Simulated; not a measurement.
# Ir4Ge4Lu4, r2SCAN: a self-consistent calculation at fixed positions

Program: an electronic-structure code (development build), plane waves with its own PAW datasets. The cell is a known structure type with other elements put in, at an estimated volume. It was generated, and needn't be a real material.

## Input

Lengths are in Å, energies in eV and positions fractional. Keys for the starting density, mixing and convergence are left out.

```yaml
crystal:
  lattice:
    - [6.976636, 0.0, 0.0]
    - [0.0, 4.324479, 0.0]
    - [0.0, 0.0, 7.417309]
  atoms:
    - { symbol: Ir, position: [0.158, 0.25, 0.562] }
    - { symbol: Ir, position: [0.342, 0.75, 0.062] }
    - { symbol: Ir, position: [0.658, 0.25, 0.938] }
    - { symbol: Ir, position: [0.842, 0.75, 0.438] }
    - { symbol: Ge, position: [0.794, 0.25, 0.612] }
    - { symbol: Ge, position: [0.706, 0.75, 0.112] }
    - { symbol: Ge, position: [0.294, 0.25, 0.888] }
    - { symbol: Ge, position: [0.206, 0.75, 0.388] }
    - { symbol: Lu, position: [0.495, 0.25, 0.309] }
    - { symbol: Lu, position: [0.005, 0.75, 0.809] }
    - { symbol: Lu, position: [0.995, 0.25, 0.191] }
    - { symbol: Lu, position: [0.505, 0.75, 0.691] }
kpoints:
  mp_grid: { grid: [3, 4, 3], shift: [0.5, 0.5, 0.0] }
magnetization:
  spin_polarized: false
scf:
  occupations: { method: cold, width: 0.0182 }
  lower_state_search: "off"
hamiltonian:
  pseudopotentials: { kind: paw }
  xc: r2scan
basis:
  ecutwfc: 500
```

## Result

- Free energy: -123993.2928 eV per cell, -10332.7744 eV per atom (its zero depends on the PAW datasets)
- Energy extrapolated to zero smearing: -123993.2926 eV per cell
- Valence electrons: 224
- k-points at the start of the run: 8
- Spin: not polarised

Electrons near each atom are the smooth valence density's integral over a sphere (radii in Å: Ir 1.40, Ge 1.40, Lu 1.40). The spheres may overlap, only waves up to 11 Å⁻¹ are summed, and the values aren't ionic charges.

| Atom | Electrons |
|---|---|
| Ir 1 | 16.13 |
| Ir 2 | 16.13 |
| Ir 3 | 16.13 |
| Ir 4 | 16.13 |
| Ge 5 | 13.30 |
| Ge 6 | 13.30 |
| Ge 7 | 13.30 |
| Ge 8 | 13.30 |
| Lu 9 | 22.88 |
| Lu 10 | 22.88 |
| Lu 11 | 22.88 |
| Lu 12 | 22.88 |

Long-wave Fourier components of the smooth valence density, as its integral over the cell times exp(-iG·r), in electrons:

| h k l | d, Å | Re | Im |
|---|---|---|---|
| 1 0 1 | 5.082 | -7.37 | 0.00 |
| 1 0 -1 | 5.082 | -7.37 | 0.00 |
| 0 1 1 | 3.736 | -25.3 | 0.00 |
| 0 1 -1 | 3.736 | 25.3 | 0.00 |
| 0 0 2 | 3.709 | -15.6 | 0.00 |
| 2 0 0 | 3.488 | 19.9 | 0.00 |
| 1 1 1 | 3.293 | 4.83 | 0.00 |
| 1 1 -1 | 3.293 | 4.83 | 0.00 |
| 1 -1 1 | 3.293 | -4.83 | 0.00 |
| 1 -1 -1 | 3.293 | -4.83 | 0.00 |
| 1 0 2 | 3.275 | 14.6 | 0.00 |
| 1 0 -2 | 3.275 | -14.6 | 0.00 |
| 2 0 1 | 3.157 | 5.21 | 0.00 |
| 2 0 -1 | 3.157 | -5.21 | 0.00 |

This state isn't known to be the ground state.
